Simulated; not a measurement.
# Pt3Sc, r2SCAN: a self-consistent calculation at fixed positions

Program: an electronic-structure code (development build), plane waves with its own PAW datasets. The cell is a known structure type with other elements put in, then strained and with its atoms displaced. It was generated, and needn't be a real material.

## Input

Lengths are in Å, energies in eV and positions fractional. Keys for the starting density, mixing and convergence are left out.

```yaml
crystal:
  lattice:
    - [4.02462, -0.030472, -0.035709]
    - [-0.030472, 4.006312, -0.034642]
    - [-0.035709, -0.034642, 4.068147]
  atoms:
    - { symbol: Pt, position: [0.005039, 0.503805, 0.506022] }
    - { symbol: Pt, position: [0.484003, 0.001883, 0.493983] }
    - { symbol: Pt, position: [0.511038, 0.497265, 0.010755] }
    - { symbol: Sc, position: [0.008866, 0.016392, 0.993016] }
kpoints:
  mp_grid: { grid: [5, 5, 5], shift: [0.5, 0.5, 0.0] }
magnetization:
  spin_polarized: false
scf:
  occupations: { method: methfessel_paxton, width: 0.0398 }
  lower_state_search: "off"
hamiltonian:
  pseudopotentials: { kind: paw }
  xc: r2scan
basis:
  ecutwfc: 500
```

## Result

- Free energy: -39755.2872 eV per cell, -9938.8218 eV per atom (its zero depends on the PAW datasets)
- Energy extrapolated to zero smearing: -39755.2871 eV per cell
- Valence electrons: 65
- k-points at the start of the run: 63
- Spin: not polarised

Electrons near each atom are the smooth valence density's integral over a sphere (radii in Å: Pt 1.40, Sc 1.40). The spheres may overlap, only waves up to 11 Å⁻¹ are summed, and the values aren't ionic charges.

| Atom | Electrons |
|---|---|
| Pt 1 | 17.05 |
| Pt 2 | 17.05 |
| Pt 3 | 17.05 |
| Sc 4 | 9.68 |

Long-wave Fourier components of the smooth valence density, as its integral over the cell times exp(-iG·r), in electrons:

| h k l | d, Å | Re | Im |
|---|---|---|---|
| 0 0 1 | 4.067 | -5.73 | -0.56 |
| 1 0 0 | 4.024 | -5.61 | -1.29 |
| 0 1 0 | 4.005 | -5.72 | -0.88 |
| 1 0 -1 | 2.886 | -4.47 | 0.00 |
| 0 1 -1 | 2.879 | -4.42 | -1.12 |
| 1 -1 0 | 2.861 | -4.36 | -1.71 |
| 1 0 1 | 2.835 | -4.32 | 3.48 |
| 0 1 1 | 2.829 | -4.34 | -0.75 |
| 1 1 0 | 2.817 | -4.34 | -1.83 |
| 1 1 -1 | 2.343 | 29.2 | -0.59 |
| 1 -1 -1 | 2.340 | 29.3 | 0.71 |
| 1 -1 1 | 2.340 | 29.1 | 0.04 |
| 1 1 1 | 2.289 | 28.3 | -1.23 |
| 0 0 2 | 2.034 | 23.7 | -0.53 |

This state isn't known to be the ground state.
